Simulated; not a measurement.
# F6Hf3Fe, r2SCAN: a self-consistent calculation at fixed positions

Program: an electronic-structure code (development build), plane waves with its own PAW datasets. The system is an isolated atom, molecule or cluster in a periodic box.

## Input

Lengths are in Å, energies in eV and positions fractional. Keys for the starting density, mixing and convergence are left out.

```yaml
crystal:
  lattice:
    - [13.286455, 0.0, 0.0]
    - [0.0, 13.286455, 0.0]
    - [0.0, 0.0, 13.286455]
  atoms:
    - { symbol: F, position: [0.551816133, 0.394991573, 0.418853245] }
    - { symbol: F, position: [0.448183867, 0.394991573, 0.581146755] }
    - { symbol: Hf, position: [0.500018054, 0.291515431, 0.5] }
    - { symbol: F, position: [0.383151911, 0.507630154, 0.418853245] }
    - { symbol: F, position: [0.434968045, 0.597378273, 0.581146755] }
    - { symbol: Hf, position: [0.319474036, 0.604226649, 0.5] }
    - { symbol: F, position: [0.565031955, 0.597378273, 0.418853245] }
    - { symbol: F, position: [0.616848089, 0.507630154, 0.581146755] }
    - { symbol: Hf, position: [0.680562073, 0.604226649, 0.5] }
    - { symbol: Fe, position: [0.5, 0.5, 0.5], spin: 4 }
kpoints:
  mp_grid: { grid: [1, 1, 1], shift: [0.0, 0.0, 0.0] }
magnetization:
  spin_polarized: true
scf:
  occupations: { method: fermi_dirac }
hamiltonian:
  pseudopotentials: { kind: paw }
  xc: r2scan
basis:
  ecutwfc: 500
```

## Result

- Free energy: -56535.9780 eV per cell, -5653.5978 eV per atom (its zero depends on the PAW datasets)
- Energy extrapolated to zero smearing: -56535.8794 eV per cell
- Valence electrons: 136
- k-points at the start of the run: 1
- Spin: collinear
- Total spin moment of the cell: about 2.0 μB

Electrons near each atom are the smooth valence density's integral over a sphere (radii in Å: F 0.96, Hf 1.40, Fe 1.40). The spheres may overlap, only waves up to 11 Å⁻¹ are summed, and the values aren't ionic charges. The spin moments are the program's own, from other spheres that don't overlap.

| Atom | Electrons | Spin moment, μB |
|---|---|---|
| F 1 | 6.86 | 0.02 |
| F 2 | 6.86 | 0.02 |
| Hf 3 | 24.31 | -0.06 |
| F 4 | 6.86 | 0.02 |
| F 5 | 6.86 | 0.02 |
| Hf 6 | 24.31 | -0.06 |
| F 7 | 6.86 | 0.02 |
| F 8 | 6.86 | 0.02 |
| Hf 9 | 24.31 | -0.06 |
| Fe 10 | 17.01 | 2.98 |

Long-wave Fourier components of the smooth valence density, as its integral over the cell times exp(-iG·r), in electrons:

| h k l | d, Å | Re | Im |
|---|---|---|---|
| 0 0 1 | 13.287 | -128 | 0.00 |
| 0 1 0 | 13.287 | -98.2 | 6.47 |
| 1 0 0 | 13.287 | -98.3 | 0.01 |
| 0 1 1 | 9.395 | 91.7 | -6.29 |
| 0 1 -1 | 9.395 | 91.7 | -6.29 |
| 1 0 1 | 9.395 | 91.9 | -0.01 |
| 1 0 -1 | 9.395 | 91.5 | -0.01 |
| 1 1 0 | 9.395 | 68.7 | 11.3 |
| 1 -1 0 | 9.395 | 68.7 | -11.3 |
| 1 1 1 | 7.671 | -63.1 | -11.0 |
| 1 1 -1 | 7.671 | -64.0 | -11.0 |
| 1 -1 1 | 7.671 | -63.1 | 11.0 |
| 1 -1 -1 | 7.671 | -64.0 | 11.0 |
| 0 0 2 | 6.643 | 106 | 0.00 |

This state isn't known to be the ground state.
